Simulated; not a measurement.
# SeRb2, a composed functional: a self-consistent calculation at fixed positions

Program: an electronic-structure code (development build), plane waves with its own PAW datasets. The cell matches entry 1535077 of the Crystallography Open Database, at 0.973 times its volume per atom.

## Input

Lengths are in Å, energies in eV and positions fractional. Keys for the starting density, mixing and convergence are left out.

```yaml
crystal:
  lattice:
    - [0.0, 3.973054, 3.973054]
    - [3.973054, 0.0, 3.973054]
    - [3.973054, 3.973054, 0.0]
  atoms:
    - { symbol: Se, position: [0.0, 0.0, 0.0] }
    - { symbol: Rb, position: [0.25, 0.25, 0.25] }
    - { symbol: Rb, position: [0.75, 0.75, 0.75] }
kpoints:
  mp_grid: { grid: [4, 4, 4], shift: [0.0, 0.0, 0.0] }
magnetization:
  spin_polarized: false
scf:
  occupations: { method: cold, width: 0.0192 }
  lower_state_search: "off"
hamiltonian:
  pseudopotentials: { kind: paw }
  xc: { exchange: { rpbe: 0.57, rpw86: 0.43 }, correlation: pbe }
basis:
  ecutwfc: 420
```

## Result

- Free energy: -12063.9742 eV per cell, -4021.3247 eV per atom (its zero depends on the PAW datasets)
- Energy extrapolated to zero smearing: -12063.9742 eV per cell
- Valence electrons: 34
- k-points at the start of the run: 8
- Spin: not polarised

Electrons near each atom are the smooth valence density's integral over a sphere (radii in Å: Se 1.40, Rb 1.40). The spheres may overlap, only waves up to 11 Å⁻¹ are summed, and the values aren't ionic charges.

| Atom | Electrons |
|---|---|
| Se 1 | 14.98 |
| Rb 2 | 7.48 |
| Rb 3 | 7.48 |

Long-wave Fourier components of the smooth valence density, as its integral over the cell times exp(-iG·r), in electrons:

| h k l | d, Å | Re | Im |
|---|---|---|---|
| 0 1 0 | 4.588 | 13.7 | 0.00 |
| 1 0 0 | 4.588 | 13.7 | 0.00 |
| 1 1 1 | 4.588 | 13.7 | 0.00 |
| 0 0 1 | 4.588 | 13.7 | 0.00 |
| 0 1 1 | 3.973 | 1.72 | 0.00 |
| 1 0 1 | 3.973 | 1.72 | 0.00 |
| 1 1 0 | 3.973 | 1.72 | 0.00 |
| 1 1 2 | 2.809 | 18.0 | 0.00 |
| 1 -1 0 | 2.809 | 18.0 | 0.00 |
| 0 1 -1 | 2.809 | 18.0 | 0.00 |
| 1 0 -1 | 2.809 | 18.0 | 0.00 |
| 1 2 1 | 2.809 | 18.0 | 0.00 |
| 2 1 1 | 2.809 | 18.0 | 0.00 |
| 0 1 2 | 2.396 | 9.08 | 0.00 |

This state isn't known to be the ground state.
